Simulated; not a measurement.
# Br4Be2SrO6GeTe, a composed functional: a self-consistent calculation at fixed positions

Program: an electronic-structure code (development build), plane waves with its own PAW datasets. The cell is a stack of two films. It was generated, and needn't be a real material.

## Input

Lengths are in Å, energies in eV and positions fractional. Keys for the starting density, mixing and convergence are left out.

```yaml
crystal:
  lattice:
    - [6.802426, -0.014686, 0.006161]
    - [-2.007472, 4.760358, 0.037935]
    - [0.008012, 0.073608, 8.995443]
  atoms:
    - { symbol: Br, position: [0.759247, 0.837911, 0.462909] }
    - { symbol: Br, position: [0.211039, 0.572619, 0.356875] }
    - { symbol: Br, position: [0.95997, 0.940671, 0.058973] }
    - { symbol: Br, position: [0.575265, 0.254663, 0.237668] }
    - { symbol: Be, position: [0.485856, 0.957633, 0.413477] }
    - { symbol: Be, position: [0.481187, 0.454838, 0.405825] }
    - { symbol: Sr, position: [0.626448, 0.806842, 0.777682] }
    - { symbol: O, position: [0.959766, 0.171394, 0.755752] }
    - { symbol: O, position: [0.05847, 0.71181, 0.662523] }
    - { symbol: O, position: [0.823568, 0.529668, 0.899965] }
    - { symbol: O, position: [0.188066, 0.894068, 0.906618] }
    - { symbol: O, position: [0.280227, 0.449697, 0.807415] }
    - { symbol: O, position: [0.435632, 0.086663, 0.657715] }
    - { symbol: Ge, position: [0.062013, 0.519237, 0.845051] }
    - { symbol: Te, position: [0.188532, 0.089174, 0.71688] }
kpoints:
  mp_grid: { grid: [3, 4, 2], shift: [0.0, 0.5, 0.5] }
magnetization:
  spin_polarized: false
scf:
  occupations: { method: fermi_dirac }
  lower_state_search: "off"
hamiltonian:
  pseudopotentials: { kind: paw }
  xc:
    exchange: { pbe: { weight: 1.0, kappa: 0.699, mu: 0.2288 } }
    correlation: pbesol
basis:
  ecutwfc: 420
```

## Result

- Free energy: -29621.2827 eV per cell, -1974.7522 eV per atom (its zero depends on the PAW datasets)
- Energy extrapolated to zero smearing: -29621.2011 eV per cell
- Valence electrons: 108
- k-points at the start of the run: 12
- Spin: not polarised

Electrons near each atom are the smooth valence density's integral over a sphere (radii in Å: Br 1.40, Be 1.31, Sr 1.40, O 0.95, Ge 1.40, Te 1.40). The spheres may overlap, only waves up to 11 Å⁻¹ are summed, and the values aren't ionic charges.

| Atom | Electrons |
|---|---|
| Br 1 | 6.17 |
| Br 2 | 6.12 |
| Br 3 | 6.03 |
| Br 4 | 6.18 |
| Be 5 | 2.02 |
| Be 6 | 2.06 |
| Sr 7 | 8.11 |
| O 8 | 5.94 |
| O 9 | 5.81 |
| O 10 | 5.69 |
| O 11 | 5.76 |
| O 12 | 5.95 |
| O 13 | 5.78 |
| Ge 14 | 15.18 |
| Te 15 | 15.77 |

Long-wave Fourier components of the smooth valence density, as its integral over the cell times exp(-iG·r), in electrons:

| h k l | d, Å | Re | Im |
|---|---|---|---|
| 0 0 1 | 8.995 | 5.12 | 45.1 |
| 1 0 0 | 6.262 | 19.7 | -16.2 |
| 1 0 1 | 5.159 | 30.2 | 19.5 |
| 1 0 -1 | 5.120 | -3.90 | -18.0 |
| 1 -1 0 | 4.795 | 0.38 | -6.14 |
| 0 1 0 | 4.755 | 3.54 | 4.89 |
| 0 0 2 | 4.497 | -28.8 | 16.6 |
| 1 -1 -1 | 4.250 | -4.61 | -4.27 |
| 0 1 1 | 4.233 | -8.69 | 4.35 |
| 1 -1 1 | 4.213 | -2.43 | -1.54 |
| 0 1 -1 | 4.176 | -7.27 | -2.75 |
| 1 0 2 | 3.667 | -0.11 | 20.5 |
| 1 0 -2 | 3.639 | -1.77 | 6.37 |
| 1 -1 -2 | 3.298 | 11.5 | 5.99 |

This state isn't known to be the ground state.
